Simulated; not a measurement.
# Zn2I6Au, a composed functional: a self-consistent calculation at fixed positions

Program: an electronic-structure code (development build), plane waves with its own PAW datasets. The cell is a known structure type with other elements put in, at an estimated volume. It was generated, and needn't be a real material.

## Input

Lengths are in Å, energies in eV and positions fractional. Keys for the starting density, mixing and convergence are left out.

```yaml
crystal:
  lattice:
    - [0.0, 5.301872, 5.301872]
    - [5.301872, 0.0, 5.301872]
    - [5.301872, 5.301872, 0.0]
  atoms:
    - { symbol: Zn, position: [0.25, 0.25, 0.25] }
    - { symbol: Zn, position: [0.75, 0.75, 0.75] }
    - { symbol: I, position: [0.2392, 0.2392, 0.7608] }
    - { symbol: I, position: [0.7608, 0.7608, 0.2392] }
    - { symbol: I, position: [0.7608, 0.2392, 0.2392] }
    - { symbol: I, position: [0.2392, 0.7608, 0.7608] }
    - { symbol: I, position: [0.2392, 0.7608, 0.2392] }
    - { symbol: I, position: [0.7608, 0.2392, 0.7608] }
    - { symbol: Au, position: [0.0, 0.0, 0.0] }
kpoints:
  mp_grid: { grid: [3, 3, 3], shift: [0.0, 0.0, 0.0] }
magnetization:
  spin_polarized: false
scf:
  occupations: { method: fermi_dirac }
  lower_state_search: "off"
hamiltonian:
  pseudopotentials: { kind: paw }
  xc: { exchange: { b88: 0.56, slater: 0.44 }, correlation: lda }
basis:
  ecutwfc: 420
```

## Result

- Free energy: -64657.3111 eV per cell, -7184.1457 eV per atom (its zero depends on the PAW datasets)
- Energy extrapolated to zero smearing: -64657.1721 eV per cell
- Valence electrons: 145
- k-points at the start of the run: 4
- Spin: not polarised

Electrons near each atom are the smooth valence density's integral over a sphere (radii in Å: Zn 1.40, I 1.40, Au 1.40). The spheres may overlap, only waves up to 11 Å⁻¹ are summed, and the values aren't ionic charges.

| Atom | Electrons |
|---|---|
| Zn 1 | 10.75 |
| Zn 2 | 10.75 |
| I 3 | 15.15 |
| I 4 | 15.15 |
| I 5 | 15.15 |
| I 6 | 15.15 |
| I 7 | 15.15 |
| I 8 | 15.15 |
| Au 9 | 18.40 |

Long-wave Fourier components of the smooth valence density, as its integral over the cell times exp(-iG·r), in electrons:

| h k l | d, Å | Re | Im |
|---|---|---|---|
| 0 0 1 | 6.122 | 22.6 | 0.00 |
| 0 1 0 | 6.122 | 22.6 | 0.00 |
| 1 0 0 | 6.122 | 22.6 | 0.00 |
| 1 1 1 | 6.122 | 22.6 | 0.00 |
| 0 1 1 | 5.302 | 23.3 | 0.00 |
| 1 0 1 | 5.302 | 23.3 | 0.00 |
| 1 1 0 | 5.302 | 23.3 | 0.00 |
| 1 2 1 | 3.749 | 8.66 | 0.00 |
| 2 1 1 | 3.749 | 8.66 | 0.00 |
| 0 1 -1 | 3.749 | 8.66 | 0.00 |
| 1 0 -1 | 3.749 | 8.66 | 0.00 |
| 1 1 2 | 3.749 | 8.66 | 0.00 |
| 1 -1 0 | 3.749 | 8.66 | 0.00 |
| 0 1 2 | 3.197 | 10.9 | 0.00 |

This state isn't known to be the ground state.
